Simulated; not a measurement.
# TmAl2Sb2, a composed functional: a self-consistent calculation at fixed positions

Program: an electronic-structure code (development build), plane waves with its own PAW datasets. The cell is a known structure type with other elements put in, at an estimated volume. It was generated, and needn't be a real material.

## Input

Lengths are in Å, energies in eV and positions fractional. Keys for the starting density, mixing and convergence are left out.

```yaml
crystal:
  lattice:
    - [4.572505, 0.0, 0.0]
    - [-2.286253, 3.959907, 0.0]
    - [0.0, 0.0, 7.315791]
  atoms:
    - { symbol: Tm, position: [0.0, 0.0, 0.0] }
    - { symbol: Al, position: [0.3333, 0.6667, 0.6418] }
    - { symbol: Al, position: [0.6667, 0.3333, 0.3582] }
    - { symbol: Sb, position: [0.3333, 0.6667, 0.2643] }
    - { symbol: Sb, position: [0.6667, 0.3333, 0.7357] }
kpoints:
  mp_grid: { grid: [5, 5, 3], shift: [0.0, 0.0, 0.5] }
magnetization:
  spin_polarized: false
scf:
  occupations: { method: fermi_dirac }
  lower_state_search: "off"
hamiltonian:
  pseudopotentials: { kind: paw }
  xc: { exchange: rpw86, correlation: lda }
basis:
  ecutwfc: 420
```

## Result

- Free energy: -27370.0377 eV per cell, -5474.0075 eV per atom (its zero depends on the PAW datasets)
- Energy extrapolated to zero smearing: -27369.8698 eV per cell
- Valence electrons: 59
- k-points at the start of the run: 24
- Spin: not polarised

Electrons near each atom are the smooth valence density's integral over a sphere (radii in Å: Tm 1.40, Al 1.40, Sb 1.40). The spheres may overlap, only waves up to 11 Å⁻¹ are summed, and the values aren't ionic charges.

| Atom | Electrons |
|---|---|
| Tm 1 | 20.89 |
| Al 2 | 2.11 |
| Al 3 | 2.11 |
| Sb 4 | 13.36 |
| Sb 5 | 13.36 |

Long-wave Fourier components of the smooth valence density, as its integral over the cell times exp(-iG·r), in electrons:

| h k l | d, Å | Re | Im |
|---|---|---|---|
| 0 0 1 | 7.316 | 15.9 | 0.00 |
| 0 1 0 | 3.960 | 6.01 | 0.00 |
| 1 0 0 | 3.960 | 6.01 | 0.00 |
| 1 -1 0 | 3.960 | 5.99 | 0.00 |
| 0 0 2 | 3.658 | -3.39 | 0.00 |
| 0 1 1 | 3.482 | 34.7 | 0.00 |
| 0 1 -1 | 3.482 | 2.43 | 0.00 |
| 1 0 1 | 3.482 | 2.43 | 0.00 |
| 1 0 -1 | 3.482 | 34.7 | 0.00 |
| 1 -1 1 | 3.482 | 34.7 | 0.00 |
| 1 -1 -1 | 3.482 | 2.43 | 0.00 |
| 0 1 2 | 2.687 | 20.9 | 0.00 |
| 0 1 -2 | 2.687 | 24.9 | 0.00 |
| 1 0 2 | 2.687 | 24.9 | 0.00 |

This state isn't known to be the ground state.
